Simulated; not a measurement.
# Na5SCoO2, LDA +U: a self-consistent calculation at fixed positions

Program: an electronic-structure code (development build), plane waves with its own PAW datasets. The cell matches entry 1534561 of the Crystallography Open Database, at 1.009 times its volume per atom.

## Input

Lengths are in Å, energies in eV and positions fractional. Keys for the starting density, mixing and convergence are left out.

```yaml
crystal:
  lattice:
    - [4.61154, 0.0, 0.0]
    - [0.0, 4.61154, 0.0]
    - [0.0, 0.0, 8.079748]
  atoms:
    - { symbol: Na, position: [0.0, 0.0, 0.5] }
    - { symbol: S, position: [0.5, 0.5, 0.5] }
    - { symbol: Na, position: [0.0, 0.5, 0.2558] }
    - { symbol: Na, position: [0.5, 0.0, 0.2558] }
    - { symbol: Na, position: [0.0, 0.5, 0.7442] }
    - { symbol: Na, position: [0.5, 0.0, 0.7442] }
    - { symbol: Co, position: [0.0, 0.0, 0.0] }
    - { symbol: O, position: [0.0, 0.0, 0.2187] }
    - { symbol: O, position: [0.0, 0.0, 0.7813] }
kpoints:
  mp_grid: { grid: [4, 4, 3], shift: [0.5, 0.5, 0.5] }
magnetization:
  spin_polarized: true
scf:
  occupations: { method: gaussian, width: 0.0859 }
hamiltonian:
  pseudopotentials: { kind: paw }
  xc: lda
  hubbard:
    projectors: all-electron-ortho-atomic
    sites:
      - { species: Co, l: d, u_eff: 2.31 }
      - { species: S, l: p, u_eff: 0.0 }
    v: [{ species: [Co, S], l: [d, p], v: 0.36, r_cut: 6.23 }]
basis:
  ecutwfc: 420
```

## Result

- Free energy: -14379.4605 eV per cell, -1597.7178 eV per atom (its zero depends on the PAW datasets)
- Energy extrapolated to zero smearing: -14379.4605 eV per cell
- Valence electrons: 80
- k-points at the start of the run: 6
- Spin: collinear
- Total spin moment of the cell: about 2.0 μB

Electrons near each atom are the smooth valence density's integral over a sphere (radii in Å: Na 1.40, S 1.32, Co 1.39, O 0.95). The spheres may overlap, only waves up to 11 Å⁻¹ are summed, and the values aren't ionic charges. The spin moments are the program's own, from other spheres that don't overlap.

| Atom | Electrons | Spin moment, μB |
|---|---|---|
| Na 1 | 8.40 | 0.00 |
| S 2 | 5.20 | 0.00 |
| Na 3 | 8.37 | 0.00 |
| Na 4 | 8.37 | 0.00 |
| Na 5 | 8.37 | 0.00 |
| Na 6 | 8.37 | 0.00 |
| Co 7 | 17.29 | 1.67 |
| O 8 | 5.66 | 0.11 |
| O 9 | 5.66 | 0.11 |

Long-wave Fourier components of the smooth valence density, as its integral over the cell times exp(-iG·r), in electrons:

| h k l | d, Å | Re | Im |
|---|---|---|---|
| 0 0 1 | 8.080 | 3.29 | 0.00 |
| 0 1 0 | 4.612 | 28.9 | 0.00 |
| 1 0 0 | 4.612 | 28.9 | 0.00 |
| 0 0 2 | 4.040 | -13.6 | 0.00 |
| 0 1 1 | 4.005 | 12.8 | 0.00 |
| 0 1 -1 | 4.005 | 12.8 | 0.00 |
| 1 0 1 | 4.005 | 12.8 | 0.00 |
| 1 0 -1 | 4.005 | 12.8 | 0.00 |
| 1 1 0 | 3.261 | 4.92 | 0.00 |
| 1 -1 0 | 3.261 | 4.92 | 0.00 |
| 0 1 2 | 3.039 | 8.09 | 0.00 |
| 0 1 -2 | 3.039 | 8.09 | 0.00 |
| 1 0 2 | 3.039 | 8.09 | 0.00 |
| 1 0 -2 | 3.039 | 8.09 | 0.00 |

This state isn't known to be the ground state.
